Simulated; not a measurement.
# Si2Te4, r2SCAN: a self-consistent calculation at fixed positions

Program: an electronic-structure code (development build), plane waves with its own PAW datasets. The cell is a slab in vacuum. It was generated, and needn't be a real material.

## Input

Lengths are in Å, energies in eV and positions fractional. Keys for the starting density, mixing and convergence are left out.

```yaml
crystal:
  lattice:
    - [6.833888, 0.0, 0.0]
    - [-0.124334, -7.488008, 0.0]
    - [0.0, 0.0, 19.20813367]
  atoms:
    - { symbol: Si, position: [0.995501, 0.75554, 0.44641462] }
    - { symbol: Si, position: [0.984028, 0.256766, 0.55698189] }
    - { symbol: Te, position: [0.267323, 0.421338, 0.44252087] }
    - { symbol: Te, position: [0.257353, 0.925244, 0.55552596] }
    - { symbol: Te, position: [0.739867, 0.082914, 0.4452398] }
    - { symbol: Te, position: [0.71846, 0.589255, 0.55747913] }
kpoints:
  mp_grid: { grid: [3, 3, 1], shift: [0.0, 0.0, 0.0] }
magnetization:
  spin_polarized: false
scf:
  occupations: { method: fermi_dirac }
  lower_state_search: "off"
hamiltonian:
  pseudopotentials: { kind: paw }
  xc: r2scan
efield:
  axis: 3
  dipole_correction: true
  amplitude: -0.116
basis:
  ecutwfc: 500
```

## Result

- Free energy: -29251.3994 eV per cell, -4875.2332 eV per atom (its zero depends on the PAW datasets)
- Energy extrapolated to zero smearing: -29251.2743 eV per cell
- Valence electrons: 72
- k-points at the start of the run: 5
- Spin: not polarised

Electrons near each atom are the smooth valence density's integral over a sphere (radii in Å: Si 1.40, Te 1.40). The spheres may overlap, only waves up to 11 Å⁻¹ are summed, and the values aren't ionic charges.

| Atom | Electrons |
|---|---|
| Si 1 | 2.58 |
| Si 2 | 2.57 |
| Te 3 | 13.83 |
| Te 4 | 13.86 |
| Te 5 | 13.87 |
| Te 6 | 13.85 |

Long-wave Fourier components of the smooth valence density, as its integral over the cell times exp(-iG·r), in electrons:

| h k l | d, Å | Re | Im |
|---|---|---|---|
| 0 0 1 | 19.208 | -66.3 | 0.19 |
| 0 0 2 | 9.604 | 51.0 | -0.28 |
| 0 1 0 | 7.488 | 0.44 | 0.19 |
| 0 1 1 | 6.977 | -8.24 | 0.09 |
| 0 1 -1 | 6.977 | 7.17 | -0.45 |
| 1 0 0 | 6.833 | 0.10 | 0.16 |
| 1 0 1 | 6.438 | -0.35 | -0.47 |
| 1 0 -1 | 6.438 | 0.33 | 0.13 |
| 0 0 3 | 6.403 | -30.2 | 0.24 |
| 0 1 2 | 5.905 | 14.7 | -0.33 |
| 0 1 -2 | 5.905 | -13.2 | 0.62 |
| 1 0 2 | 5.568 | 0.34 | 0.74 |
| 1 0 -2 | 5.568 | -0.68 | -0.36 |
| 1 -1 0 | 5.090 | 2.52 | 0.77 |

This state isn't known to be the ground state.
